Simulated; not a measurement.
# Mg4Se4S, r2SCAN: a self-consistent calculation at fixed positions

Program: an electronic-structure code (development build), plane waves with its own PAW datasets. The cell is a crystal's, with a point defect. It was generated, and needn't be a real material.

## Input

Lengths are in Å, energies in eV and positions fractional. Keys for the starting density, mixing and convergence are left out.

```yaml
crystal:
  lattice:
    - [-2.662293, 5.235509, 2.621339]
    - [2.949276, -2.632837, 5.559825]
    - [2.942581, 2.731547, 0.052703]
  atoms:
    - { symbol: Mg, position: [0.983828, 0.024575, 0.035269] }
    - { symbol: Mg, position: [0.027074, 0.508646, 0.561779] }
    - { symbol: Mg, position: [0.545192, 0.78623, 0.711312] }
    - { symbol: Mg, position: [0.485849, 0.232302, 0.293326] }
    - { symbol: Se, position: [0.245047, 0.391927, 0.816202] }
    - { symbol: Se, position: [0.269525, 0.853407, 0.437185] }
    - { symbol: Se, position: [0.750256, 0.1353, 0.623718] }
    - { symbol: Se, position: [0.75165, 0.603752, 0.031949] }
    - { symbol: S, position: [0.361827, 0.541488, 0.348001] }
kpoints:
  mp_grid: { grid: [3, 3, 5], shift: [0.0, 0.0, 0.5] }
magnetization:
  spin_polarized: false
scf:
  occupations: { method: fermi_dirac }
  lower_state_search: "off"
hamiltonian:
  pseudopotentials: { kind: paw }
  xc: r2scan
basis:
  ecutwfc: 500
```

## Result

- Free energy: -30525.3906 eV per cell, -3391.7101 eV per atom (its zero depends on the PAW datasets)
- Energy extrapolated to zero smearing: -30525.3787 eV per cell
- Valence electrons: 110
- k-points at the start of the run: 23
- Spin: not polarised

Electrons near each atom are the smooth valence density's integral over a sphere (radii in Å: Mg 1.40, Se 1.40, S 1.32). The spheres may overlap, only waves up to 11 Å⁻¹ are summed, and the values aren't ionic charges.

| Atom | Electrons |
|---|---|
| Mg 1 | 8.77 |
| Mg 2 | 9.83 |
| Mg 3 | 9.18 |
| Mg 4 | 9.07 |
| Se 5 | 15.78 |
| Se 6 | 15.35 |
| Se 7 | 15.26 |
| Se 8 | 15.30 |
| S 9 | 6.26 |

Long-wave Fourier components of the smooth valence density, as its integral over the cell times exp(-iG·r), in electrons:

| h k l | d, Å | Re | Im |
|---|---|---|---|
| 0 1 0 | 6.691 | -6.53 | 0.62 |
| 1 0 0 | 6.112 | -4.09 | -2.56 |
| 1 -1 0 | 4.994 | -3.77 | 9.14 |
| 1 1 0 | 4.149 | 0.40 | 3.56 |
| 0 0 1 | 3.858 | -8.99 | 11.4 |
| 1 0 1 | 3.752 | 3.32 | 17.3 |
| 0 1 1 | 3.516 | -5.88 | -4.87 |
| 0 2 0 | 3.346 | 4.27 | -3.19 |
| 1 -1 1 | 3.279 | 8.17 | -7.95 |
| 1 1 1 | 3.266 | -14.7 | -17.8 |
| 1 -2 0 | 3.193 | -16.3 | 3.22 |
| 0 1 -1 | 3.192 | -13.4 | 4.85 |
| 2 0 0 | 3.056 | -17.8 | 1.41 |
| 2 -1 0 | 2.996 | 4.22 | 4.55 |

This state isn't known to be the ground state.
